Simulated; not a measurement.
# C4Sb8, PBE: a self-consistent calculation at fixed positions

Program: an electronic-structure code (development build), plane waves with its own PAW datasets. The cell is a known structure type with other elements put in, at an estimated volume. It was generated, and needn't be a real material.

## Input

Lengths are in Å, energies in eV and positions fractional. Keys for the starting density, mixing and convergence are left out.

```yaml
crystal:
  lattice:
    - [5.61306, 0.0, 0.0]
    - [0.0, 7.142278, 0.0]
    - [0.0, 0.0, 6.176145]
  atoms:
    - { symbol: C, position: [0.0, 0.375, 0.25] }
    - { symbol: C, position: [0.5, 0.125, 0.75] }
    - { symbol: C, position: [0.0, 0.625, 0.75] }
    - { symbol: C, position: [0.5, 0.875, 0.25] }
    - { symbol: Sb, position: [0.245, 0.125, 0.083] }
    - { symbol: Sb, position: [0.255, 0.375, 0.583] }
    - { symbol: Sb, position: [0.745, 0.375, 0.917] }
    - { symbol: Sb, position: [0.755, 0.125, 0.417] }
    - { symbol: Sb, position: [0.755, 0.875, 0.917] }
    - { symbol: Sb, position: [0.745, 0.625, 0.417] }
    - { symbol: Sb, position: [0.255, 0.625, 0.083] }
    - { symbol: Sb, position: [0.245, 0.875, 0.583] }
kpoints:
  mp_grid: { grid: [3, 3, 3], shift: [0.0, 0.5, 0.5] }
magnetization:
  spin_polarized: false
scf:
  occupations: { method: fermi_dirac, width: 0.0106 }
  lower_state_search: "off"
hamiltonian:
  pseudopotentials: { kind: paw }
  xc: pbe
basis:
  ecutwfc: 420
```

## Result

- Free energy: -52864.1285 eV per cell, -4405.3440 eV per atom (its zero depends on the PAW datasets)
- Energy extrapolated to zero smearing: -52864.1283 eV per cell
- Valence electrons: 136
- k-points at the start of the run: 8
- Spin: not polarised

Electrons near each atom are the smooth valence density's integral over a sphere (radii in Å: C 1.06, Sb 1.40). The spheres may overlap, only waves up to 11 Å⁻¹ are summed, and the values aren't ionic charges.

| Atom | Electrons |
|---|---|
| C 1 | 3.46 |
| C 2 | 3.46 |
| C 3 | 3.46 |
| C 4 | 3.46 |
| Sb 5 | 12.94 |
| Sb 6 | 12.94 |
| Sb 7 | 12.94 |
| Sb 8 | 12.94 |
| Sb 9 | 12.94 |
| Sb 10 | 12.94 |
| Sb 11 | 12.94 |
| Sb 12 | 12.94 |

Long-wave Fourier components of the smooth valence density, as its integral over the cell times exp(-iG·r), in electrons:

| h k l | d, Å | Re | Im |
|---|---|---|---|
| 1 1 0 | 4.413 | -6.70 | 0.00 |
| 1 -1 0 | 4.413 | -6.70 | 0.00 |
| 1 1 1 | 3.591 | -8.60 | 0.00 |
| 1 1 -1 | 3.591 | 8.60 | 0.00 |
| 1 -1 1 | 3.591 | 8.60 | 0.00 |
| 1 -1 -1 | 3.591 | -8.60 | 0.00 |
| 0 2 1 | 3.091 | -26.3 | 0.00 |
| 0 2 -1 | 3.091 | 26.3 | 0.00 |
| 0 0 2 | 3.088 | 26.7 | 0.00 |
| 2 0 0 | 2.807 | -57.8 | 0.00 |
| 1 2 1 | 2.708 | -55.9 | 0.00 |
| 1 2 -1 | 2.708 | -55.9 | 0.00 |
| 1 -2 1 | 2.708 | 55.9 | 0.00 |
| 1 -2 -1 | 2.708 | 55.9 | 0.00 |

This state isn't known to be the ground state.
